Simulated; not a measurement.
# TeV, PBE +U: a self-consistent calculation at fixed positions

Program: an electronic-structure code (development build), plane waves with its own PAW datasets. The cell is a known structure type with other elements put in, at an estimated volume. It was generated, and needn't be a real material.

## Input

Lengths are in Å, energies in eV and positions fractional. Keys for the starting density, mixing and convergence are left out.

```yaml
crystal:
  lattice:
    - [3.373459, 0.0, 0.0]
    - [0.0, 3.373459, 0.0]
    - [0.0, 0.0, 3.373459]
  atoms:
    - { symbol: Te, position: [0.5, 0.5, 0.5] }
    - { symbol: V, position: [0.0, 0.0, 0.0] }
kpoints:
  mp_grid: { grid: [5, 5, 5], shift: [0.5, 0.5, 0.5] }
magnetization:
  spin_polarized: false
scf:
  occupations: { method: fermi_dirac }
  lower_state_search: "off"
hamiltonian:
  pseudopotentials: { kind: paw }
  xc: pbe
  hubbard:
    projectors: all-electron-ortho-atomic
    sites: [{ species: Te, l: p, u_eff: 2.23 }]
basis:
  ecutwfc: 420
```

## Result

- Free energy: -9890.6854 eV per cell, -4945.3427 eV per atom (its zero depends on the PAW datasets)
- Energy extrapolated to zero smearing: -9890.6337 eV per cell
- Valence electrons: 29
- k-points at the start of the run: 10
- Spin: not polarised

Electrons near each atom are the smooth valence density's integral over a sphere (radii in Å: Te 1.40, V 1.40). The spheres may overlap, only waves up to 11 Å⁻¹ are summed, and the values aren't ionic charges.

| Atom | Electrons |
|---|---|
| Te 1 | 14.27 |
| V 2 | 11.94 |

Eigenvalues of the Hubbard occupation matrices (for one spin):

- Te 1 5p: 0.72 0.72 0.72

Long-wave Fourier components of the smooth valence density, as the integral over the cell of the density times exp(-iG·r), in electrons:

| h k l | d, Å | Re | Im |
|---|---|---|---|
| 0 0 1 | 3.373 | -1.33 | 0.00 |
| 0 1 0 | 3.373 | -1.33 | 0.00 |
| 1 0 0 | 3.373 | -1.33 | 0.00 |
| 0 1 1 | 2.385 | 14.3 | 0.00 |
| 0 1 -1 | 2.385 | 14.3 | 0.00 |
| 1 0 1 | 2.385 | 14.3 | 0.00 |
| 1 0 -1 | 2.385 | 14.3 | 0.00 |
| 1 1 0 | 2.385 | 14.3 | 0.00 |
| 1 -1 0 | 2.385 | 14.3 | 0.00 |
| 1 1 1 | 1.948 | -0.26 | 0.00 |
| 1 1 -1 | 1.948 | -0.26 | 0.00 |
| 1 -1 1 | 1.948 | -0.26 | 0.00 |
| 1 -1 -1 | 1.948 | -0.26 | 0.00 |
| 0 0 2 | 1.687 | 9.26 | 0.00 |

This state isn't known to be the ground state.
